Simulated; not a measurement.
# Ir, r2SCAN: a self-consistent calculation at fixed positions

Program: an electronic-structure code (development build), plane waves with its own PAW datasets. The system is an isolated atom, molecule or cluster in a periodic box.

## Input

Lengths are in Å, energies in eV and positions fractional. Keys for the starting density, mixing and convergence are left out.

```yaml
crystal:
  lattice:
    - [9.723827, 0.0, 0.0]
    - [0.0, 8.414549, 0.0]
    - [0.0, 0.0, 10.332817]
  atoms:
    - { symbol: Ir, position: [0.596394, 0.854283, 0.136362] }
kpoints:
  mp_grid: { grid: [1, 1, 1], shift: [0.0, 0.0, 0.0] }
magnetization:
  spin_polarized: false
scf:
  occupations: { method: gaussian, width: 0.0394 }
  lower_state_search: "off"
hamiltonian:
  pseudopotentials: { kind: paw }
  xc: r2scan
basis:
  ecutwfc: 500
```

## Result

- Free energy: -11939.2475 eV per cell, -11939.2475 eV per atom (its zero depends on the PAW datasets)
- Energy extrapolated to zero smearing: -11939.2274 eV per cell
- Valence electrons: 17
- k-points at the start of the run: 1
- Spin: not polarised

Electrons near each atom are the smooth valence density's integral over a sphere (radii in Å: Ir 1.40). The spheres may overlap, only waves up to 11 Å⁻¹ are summed, and the values aren't ionic charges.

| Atom | Electrons |
|---|---|
| Ir 1 | 15.29 |

Long-wave Fourier components of the smooth valence density, as its integral over the cell times exp(-iG·r), in electrons:

| h k l | d, Å | Re | Im |
|---|---|---|---|
| 0 0 1 | 10.333 | 10.6 | -12.2 |
| 1 0 0 | 9.724 | -13.2 | 9.14 |
| 0 1 0 | 8.415 | 9.52 | 12.4 |
| 1 0 1 | 7.081 | -1.65 | 15.2 |
| 1 0 -1 | 7.081 | -14.8 | -3.80 |
| 0 1 1 | 6.525 | 14.9 | 0.88 |
| 0 1 -1 | 6.525 | -2.98 | 14.6 |
| 1 1 0 | 6.363 | -14.1 | -4.52 |
| 1 -1 0 | 6.363 | -0.73 | 14.8 |
| 1 1 1 | 5.418 | -12.1 | 7.36 |
| 1 1 -1 | 5.418 | -5.56 | -13.0 |
| 1 -1 1 | 5.418 | 10.2 | 9.78 |
| 1 -1 -1 | 5.418 | -11.1 | 8.72 |
| 0 0 2 | 5.166 | -1.99 | -13.9 |

A later search on this cell and these settings reached a state 1.3 meV per atom lower, so the state above isn't the ground state.
